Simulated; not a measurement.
# Pt6CaAs4, PBE: a self-consistent calculation at fixed positions

Program: an electronic-structure code (development build), plane waves with its own PAW datasets. The cell is a known structure type with other elements put in, then strained and with its atoms displaced. It was generated, and needn't be a real material.

## Input

Lengths are in Å, energies in eV and positions fractional. Keys for the starting density, mixing and convergence are left out.

```yaml
crystal:
  lattice:
    - [7.356171, -0.012429, 0.003906]
    - [-3.688849, 6.370745, -0.006567]
    - [0.002037, -0.002779, 3.880393]
  atoms:
    - { symbol: Pt, position: [0.511006, 0.443305, 0.993897] }
    - { symbol: Pt, position: [0.920415, 0.461626, 0.055736] }
    - { symbol: Pt, position: [0.538053, 0.08646, 0.007018] }
    - { symbol: Ca, position: [0.010245, 0.026167, 0.006463] }
    - { symbol: As, position: [0.823662, 0.182889, 0.508294] }
    - { symbol: As, position: [0.380769, 0.198856, 0.543496] }
    - { symbol: As, position: [0.859357, 0.646626, 0.539473] }
    - { symbol: As, position: [0.366349, 0.664453, 0.041492] }
    - { symbol: Pt, position: [0.196494, 0.7962, 0.500698] }
    - { symbol: Pt, position: [0.591729, 0.80409, 0.511137] }
    - { symbol: Pt, position: [0.20814, 0.429525, 0.456199] }
kpoints:
  mp_grid: { grid: [3, 3, 5], shift: [0.5, 0.0, 0.5] }
magnetization:
  spin_polarized: false
scf:
  occupations: { method: fermi_dirac }
  lower_state_search: "off"
hamiltonian:
  pseudopotentials: { kind: paw }
  xc: pbe
basis:
  ecutwfc: 420
```

## Result

- Free energy: -96380.6896 eV per cell, -8761.8809 eV per atom (its zero depends on the PAW datasets)
- Energy extrapolated to zero smearing: -96380.5844 eV per cell
- Valence electrons: 178
- k-points at the start of the run: 23
- Spin: not polarised

Electrons near each atom are the smooth valence density's integral over a sphere (radii in Å: Pt 1.40, Ca 1.40, As 1.40). The spheres may overlap, only waves up to 11 Å⁻¹ are summed, and the values aren't ionic charges.

| Atom | Electrons |
|---|---|
| Pt 1 | 17.24 |
| Pt 2 | 17.13 |
| Pt 3 | 17.09 |
| Ca 4 | 8.54 |
| As 5 | 14.43 |
| As 6 | 14.47 |
| As 7 | 14.61 |
| As 8 | 14.99 |
| Pt 9 | 17.34 |
| Pt 10 | 17.26 |
| Pt 11 | 17.40 |

Long-wave Fourier components of the smooth valence density, as its integral over the cell times exp(-iG·r), in electrons:

| h k l | d, Å | Re | Im |
|---|---|---|---|
| 1 -1 0 | 6.378 | -17.9 | 5.12 |
| 0 1 0 | 6.364 | -18.2 | 1.68 |
| 1 0 0 | 6.360 | -17.2 | -6.49 |
| 0 0 1 | 3.880 | -16.2 | -3.92 |
| 1 -2 0 | 3.681 | -2.41 | 0.27 |
| 2 -1 0 | 3.678 | -9.30 | -9.89 |
| 1 1 0 | 3.670 | -4.31 | 8.22 |
| 1 -1 1 | 3.317 | 5.29 | 0.98 |
| 0 1 -1 | 3.315 | -9.64 | -18.4 |
| 1 0 1 | 3.313 | -19.3 | 2.37 |
| 1 -1 -1 | 3.313 | -12.3 | -11.8 |
| 1 0 -1 | 3.312 | -11.1 | 9.67 |
| 0 1 1 | 3.311 | -9.30 | -4.42 |
| 2 -2 0 | 3.189 | -11.5 | -3.59 |

This state isn't known to be the ground state.
